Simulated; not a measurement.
# Ge2ThRu2, LDA: a self-consistent calculation at fixed positions

Program: an electronic-structure code (development build), plane waves with its own PAW datasets. The cell matches entry 1539361 of the Crystallography Open Database, at 1.045 times its volume per atom.

## Input

Lengths are in Å, energies in eV and positions fractional. Keys for the starting density, mixing and convergence are left out.

```yaml
crystal:
  lattice:
    - [-2.16320928, 2.16320928, 5.04376798]
    - [2.16320928, -2.16320928, 5.04376798]
    - [2.16320928, 2.16320928, -5.04376798]
  atoms:
    - { symbol: Ge, position: [0.375, 0.375, 0.0] }
    - { symbol: Ge, position: [0.625, 0.625, 0.0] }
    - { symbol: Th, position: [0.0, 0.0, 0.0] }
    - { symbol: Ru, position: [0.75, 0.25, 0.5] }
    - { symbol: Ru, position: [0.25, 0.75, 0.5] }
kpoints:
  mp_grid: { grid: [5, 5, 6], shift: [0.5, 0.5, 0.0] }
magnetization:
  spin_polarized: false
scf:
  occupations: { method: gaussian, width: 0.0881 }
  lower_state_search: "off"
hamiltonian:
  pseudopotentials: { kind: paw }
  xc: lda
basis:
  ecutwfc: 420
```

## Result

- Free energy: -32823.5326 eV per cell, -6564.7065 eV per atom (its zero depends on the PAW datasets)
- Energy extrapolated to zero smearing: -32823.5270 eV per cell
- Valence electrons: 72
- k-points at the start of the run: 48
- Spin: not polarised

Electrons near each atom are the smooth valence density's integral over a sphere (radii in Å: Ge 1.40, Th 1.40, Ru 1.40). The spheres may overlap, only waves up to 11 Å⁻¹ are summed, and the values aren't ionic charges.

| Atom | Electrons |
|---|---|
| Ge 1 | 13.39 |
| Ge 2 | 13.39 |
| Th 3 | 8.48 |
| Ru 4 | 15.25 |
| Ru 5 | 15.25 |

Long-wave Fourier components of the smooth valence density, as its integral over the cell times exp(-iG·r), in electrons:

| h k l | d, Å | Re | Im |
|---|---|---|---|
| 1 1 -1 | 5.044 | -18.9 | 0.00 |
| 0 1 0 | 3.976 | -9.68 | 0.00 |
| 0 1 -1 | 3.976 | -9.68 | 0.00 |
| 1 0 0 | 3.976 | -9.68 | 0.00 |
| 1 0 -1 | 3.976 | -9.68 | 0.00 |
| 0 0 1 | 3.059 | 3.78 | 0.00 |
| 1 -1 0 | 3.059 | 3.78 | 0.00 |
| 1 2 -2 | 2.655 | 15.5 | 0.00 |
| 1 2 -1 | 2.655 | 15.5 | 0.00 |
| 2 1 -2 | 2.655 | 15.5 | 0.00 |
| 2 1 -1 | 2.655 | 15.5 | 0.00 |
| 0 2 -1 | 2.616 | 19.5 | 0.00 |
| 1 1 0 | 2.616 | 19.5 | 0.00 |
| 1 1 -2 | 2.616 | 19.5 | 0.00 |

This state isn't known to be the ground state.
